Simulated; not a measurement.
# C4H4, PBE: a self-consistent calculation at fixed positions

Program: an electronic-structure code (development build), plane waves with its own PAW datasets. The system is an isolated atom, molecule or cluster in a periodic box.

## Input

Lengths are in Å, energies in eV and positions fractional. Keys for the starting density, mixing and convergence are left out.

```yaml
crystal:
  lattice:
    - [12.03261, 0.0, 0.0]
    - [0.0, 13.403577, 0.0]
    - [0.0, 0.0, 16.508246]
  atoms:
    - { symbol: C, position: [0.523218747, 0.504807265, 0.380937884] }
    - { symbol: C, position: [0.507432491, 0.500437037, 0.458644109] }
    - { symbol: C, position: [0.496953773, 0.501632269, 0.541512658] }
    - { symbol: C, position: [0.488114958, 0.505246567, 0.617491287] }
    - { symbol: H, position: [0.520753542, 0.571520609, 0.348279716] }
    - { symbol: H, position: [0.526554978, 0.434177065, 0.345086898] }
    - { symbol: H, position: [0.481905775, 0.425019349, 0.654913102] }
    - { symbol: H, position: [0.473445022, 0.574980651, 0.650466232] }
kpoints:
  mp_grid: { grid: [1, 1, 1], shift: [0.0, 0.0, 0.0] }
magnetization:
  spin_polarized: false
scf:
  occupations: { method: fermi_dirac, width: 0.0162 }
  lower_state_search: "off"
hamiltonian:
  pseudopotentials: { kind: paw }
  xc: pbe
basis:
  ecutwfc: 420
```

## Result

- Free energy: -1064.0222 eV per cell, -133.0028 eV per atom (its zero depends on the PAW datasets)
- Energy extrapolated to zero smearing: -1064.0222 eV per cell
- Valence electrons: 20
- k-points at the start of the run: 1
- Spin: not polarised

Electrons near each atom are the smooth valence density's integral over a sphere (radii in Å: C 1.06, H 0.66). The spheres may overlap, only waves up to 11 Å⁻¹ are summed, and the values aren't ionic charges.

| Atom | Electrons |
|---|---|
| C 1 | 4.64 |
| C 2 | 4.48 |
| C 3 | 4.58 |
| C 4 | 4.56 |
| H 5 | 0.92 |
| H 6 | 0.83 |
| H 7 | 0.70 |
| H 8 | 0.85 |

Long-wave Fourier components of the smooth valence density, as its integral over the cell times exp(-iG·r), in electrons:

| h k l | d, Å | Re | Im |
|---|---|---|---|
| 0 0 1 | 16.508 | -15.7 | -0.03 |
| 0 1 0 | 13.404 | -19.1 | 0.32 |
| 1 0 0 | 12.033 | -19.2 | 0.41 |
| 0 1 1 | 10.406 | 15.1 | -0.20 |
| 0 1 -1 | 10.406 | 15.0 | -0.31 |
| 1 0 1 | 9.724 | 16.1 | -0.31 |
| 1 0 -1 | 9.724 | 14.0 | -0.32 |
| 1 1 0 | 8.954 | 18.3 | -0.71 |
| 1 -1 0 | 8.954 | 18.3 | -0.09 |
| 0 0 2 | 8.254 | 5.97 | 0.01 |
| 1 1 1 | 7.871 | -15.4 | 0.55 |
| 1 1 -1 | 7.871 | -13.4 | 0.56 |
| 1 -1 1 | 7.871 | -15.4 | 0.01 |
| 1 -1 -1 | 7.871 | -13.5 | 0.11 |

This state isn't known to be the ground state.
